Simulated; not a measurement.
# K2Cl2O6, PBE: a self-consistent calculation at fixed positions

Program: an electronic-structure code (development build), plane waves with its own PAW datasets. The cell is strained, with displaced atoms. It was generated, and needn't be a real material.

## Input

Lengths are in Å, energies in eV and positions fractional. Keys for the starting density, mixing and convergence are left out.

```yaml
crystal:
  lattice:
    - [4.604034, -0.044322, -0.080523]
    - [-0.053302, 5.740289, 0.09755]
    - [2.068205, 0.094843, 6.449937]
  atoms:
    - { symbol: K, position: [0.652694, 0.266824, 0.70032] }
    - { symbol: K, position: [0.355375, 0.740838, 0.302927] }
    - { symbol: Cl, position: [0.96387, 0.254444, 0.178244] }
    - { symbol: Cl, position: [0.061237, 0.739965, 0.827441] }
    - { symbol: O, position: [0.276699, 0.241515, 0.123897] }
    - { symbol: O, position: [0.701097, 0.754078, 0.885911] }
    - { symbol: O, position: [0.835099, 0.452689, 0.303608] }
    - { symbol: O, position: [0.150941, 0.972461, 0.707168] }
    - { symbol: O, position: [0.153864, 0.527478, 0.69145] }
    - { symbol: O, position: [0.853857, 0.03913, 0.297544] }
kpoints:
  mp_grid: { grid: [4, 3, 3], shift: [0.0, 0.5, 0.5] }
magnetization:
  spin_polarized: false
scf:
  occupations: { method: fermi_dirac }
  lower_state_search: "off"
hamiltonian:
  pseudopotentials: { kind: paw }
  xc: pbe
basis:
  ecutwfc: 420
```

## Result

- Free energy: -8630.5913 eV per cell, -863.0591 eV per atom (its zero depends on the PAW datasets)
- Energy extrapolated to zero smearing: -8630.5913 eV per cell
- Valence electrons: 68
- k-points at the start of the run: 19
- Spin: not polarised

Electrons near each atom are the smooth valence density's integral over a sphere (radii in Å: K 1.40, Cl 1.28, O 0.95). The spheres may overlap, only waves up to 11 Å⁻¹ are summed, and the values aren't ionic charges.

| Atom | Electrons |
|---|---|
| K 1 | 7.83 |
| K 2 | 7.83 |
| Cl 3 | 9.85 |
| Cl 4 | 8.25 |
| O 5 | 6.08 |
| O 6 | 5.71 |
| O 7 | 5.94 |
| O 8 | 5.80 |
| O 9 | 5.79 |
| O 10 | 5.96 |

Long-wave Fourier components of the smooth valence density, as the integral over the cell of the density times exp(-iG·r), in electrons:

| h k l | d, Å | Re | Im |
|---|---|---|---|
| 0 0 1 | 6.482 | 1.62 | -0.34 |
| 0 1 0 | 5.737 | -1.15 | -1.08 |
| 1 0 0 | 4.407 | 10.5 | -0.41 |
| 0 1 1 | 4.371 | -6.32 | -0.02 |
| 1 0 1 | 4.263 | 2.90 | -0.57 |
| 0 1 -1 | 4.225 | 8.30 | 1.02 |
| 1 -1 0 | 3.544 | -5.01 | 1.11 |
| 1 1 0 | 3.448 | 6.26 | -2.09 |
| 1 -1 1 | 3.429 | 23.0 | -0.38 |
| 1 1 1 | 3.414 | -22.9 | -0.53 |
| 0 0 2 | 3.241 | -26.8 | 0.27 |
| 1 0 -1 | 3.236 | -1.91 | 0.14 |
| 1 0 2 | 3.069 | -17.7 | -0.51 |
| 0 2 0 | 2.869 | -8.38 | 0.39 |

This state isn't known to be the ground state.
